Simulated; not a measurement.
# CeB6, PBE +U: a self-consistent calculation at fixed positions

Program: an electronic-structure code (development build), plane waves with its own PAW datasets. The cell matches entry 2102953 of the Crystallography Open Database, at 1.018 times its volume per atom.

## Input

Lengths are in Å, energies in eV and positions fractional. Keys for the starting density, mixing and convergence are left out.

```yaml
crystal:
  lattice:
    - [4.17063742, 0.0, 0.0]
    - [0.0, 4.17063742, 0.0]
    - [0.0, 0.0, 4.17063742]
  atoms:
    - { symbol: Ce, position: [0.5, 0.5, 0.5] }
    - { symbol: B, position: [0.0, 0.0, 0.3009] }
    - { symbol: B, position: [0.0, 0.0, 0.6991] }
    - { symbol: B, position: [0.3009, 0.0, 0.0] }
    - { symbol: B, position: [0.6991, 0.0, 0.0] }
    - { symbol: B, position: [0.0, 0.3009, 0.0] }
    - { symbol: B, position: [0.0, 0.6991, 0.0] }
kpoints:
  mp_grid: { grid: [4, 4, 4], shift: [0.0, 0.0, 0.0] }
magnetization:
  spin_polarized: true
scf:
  occupations: { method: cold, width: 0.0188 }
hamiltonian:
  pseudopotentials: { kind: paw }
  xc: pbe
  hubbard:
    projectors: all-electron-ortho-atomic
    sites: [{ species: Ce, l: f, u_eff: 3.38 }]
basis:
  ecutwfc: 420
```

## Result

- Free energy: -7513.9633 eV per cell, -1073.4233 eV per atom (its zero depends on the PAW datasets)
- Energy extrapolated to zero smearing: -7513.9632 eV per cell
- Valence electrons: 30
- k-points at the start of the run: 36 (the crystal's symmetry wasn't imposed)
- Spin: collinear
- Total spin moment of the cell: about 1.2 μB

Electrons near each atom are the smooth valence density's integral over a sphere (radii in Å: Ce 1.40, B 1.15). The spheres may overlap, only waves up to 11 Å⁻¹ are summed, and the values aren't ionic charges. The spin moments are the program's own, from other spheres that don't overlap.

| Atom | Electrons | Spin moment, μB |
|---|---|---|
| Ce 1 | 9.26 | 1.04 |
| B 2 | 3.54 | 0.00 |
| B 3 | 3.54 | 0.00 |
| B 4 | 3.54 | 0.00 |
| B 5 | 3.54 | 0.00 |
| B 6 | 3.54 | 0.00 |
| B 7 | 3.54 | 0.00 |

Eigenvalues of the Hubbard occupation matrices (spin up; spin down):

- Ce 1 4f: 0.01 0.01 0.02 0.02 0.02 0.02 0.99; 0.01 0.01 0.01 0.01 0.01 0.01 0.02

Long-wave Fourier components of the smooth valence density, as its integral over the cell times exp(-iG·r), in electrons:

| h k l | d, Å | Re | Im |
|---|---|---|---|
| 0 0 1 | 4.171 | -0.10 | 0.00 |
| 0 1 0 | 4.171 | -0.10 | 0.00 |
| 1 0 0 | 4.171 | -0.10 | 0.00 |
| 0 1 1 | 2.949 | 5.42 | 0.00 |
| 0 1 -1 | 2.949 | 5.41 | 0.00 |
| 1 0 1 | 2.949 | 5.42 | 0.00 |
| 1 0 -1 | 2.949 | 5.41 | 0.00 |
| 1 1 0 | 2.949 | 5.42 | 0.00 |
| 1 -1 0 | 2.949 | 5.41 | 0.00 |
| 1 1 1 | 2.408 | -4.77 | 0.00 |
| 1 1 -1 | 2.408 | -4.75 | 0.00 |
| 1 -1 1 | 2.408 | -4.75 | 0.00 |
| 1 -1 -1 | 2.408 | -4.75 | 0.00 |
| 0 0 2 | 2.085 | 3.40 | 0.00 |

This state isn't known to be the ground state. An open f shell has many self-consistent states, and a run often ends in a higher one.
